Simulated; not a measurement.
# NdO, r2SCAN: a self-consistent calculation at fixed positions

Program: an electronic-structure code (development build), plane waves with its own PAW datasets. The cell is a known structure type with other elements put in, at an estimated volume. It was generated, and needn't be a real material.

## Input

Lengths are in Å, energies in eV and positions fractional. Keys for the starting density, mixing and convergence are left out.

```yaml
crystal:
  lattice:
    - [0.0, 2.59342043, 2.59342043]
    - [2.59342043, 0.0, 2.59342043]
    - [2.59342043, 2.59342043, 0.0]
  symmetry: { detect: false, time_reversal: true }
  atoms:
    - { symbol: Nd, position: [0.0, 0.0, 0.0], spin: 4.0 }
    - { symbol: O, position: [0.5, 0.5, 0.5] }
kpoints:
  mp_grid: { grid: [6, 6, 6], shift: [0.0, 0.0, 0.0] }
magnetization:
  spin_polarized: true
scf:
  occupations: { method: fermi_dirac, width: 0.0742 }
hamiltonian:
  pseudopotentials: { kind: paw }
  xc: r2scan
basis:
  ecutwfc: 500
```

## Result

- Free energy: -7917.4212 eV per cell, -3958.7106 eV per atom (its zero depends on the PAW datasets)
- Energy extrapolated to zero smearing: -7917.4051 eV per cell
- Valence electrons: 20
- k-points at the start of the run: 112
- Spin: collinear
- Total spin moment of the cell: about 3.7 μB

Electrons near each atom are the smooth valence density's integral over a sphere (radii in Å: Nd 1.40, O 0.95). The spheres may overlap, only waves up to 11 Å⁻¹ are summed, and the values aren't ionic charges. The spin moments are the program's own, from other spheres that don't overlap.

| Atom | Electrons | Spin moment, μB |
|---|---|---|
| Nd 1 | 11.62 | 3.38 |
| O 2 | 5.64 | -0.05 |

Long-wave Fourier components of the smooth valence density, as its integral over the cell times exp(-iG·r), in electrons:

| h k l | d, Å | Re | Im |
|---|---|---|---|
| 0 0 1 | 2.995 | 2.10 | 0.00 |
| 0 1 0 | 2.995 | 2.10 | 0.00 |
| 1 0 0 | 2.995 | 2.10 | 0.00 |
| 1 1 1 | 2.995 | 2.10 | 0.00 |
| 0 1 1 | 2.593 | 9.54 | 0.00 |
| 1 0 1 | 2.593 | 9.54 | 0.00 |
| 1 1 0 | 2.593 | 9.54 | 0.00 |
| 0 1 -1 | 1.834 | 5.15 | 0.00 |
| 1 0 -1 | 1.834 | 5.15 | 0.00 |
| 1 1 2 | 1.834 | 5.15 | 0.00 |
| 1 2 1 | 1.834 | 5.12 | 0.00 |
| 1 -1 0 | 1.834 | 5.12 | 0.00 |
| 2 1 1 | 1.834 | 5.12 | 0.00 |
| 0 1 2 | 1.564 | -0.52 | 0.00 |

This state isn't known to be the ground state. An open f shell has many self-consistent states, and a run often ends in a higher one.
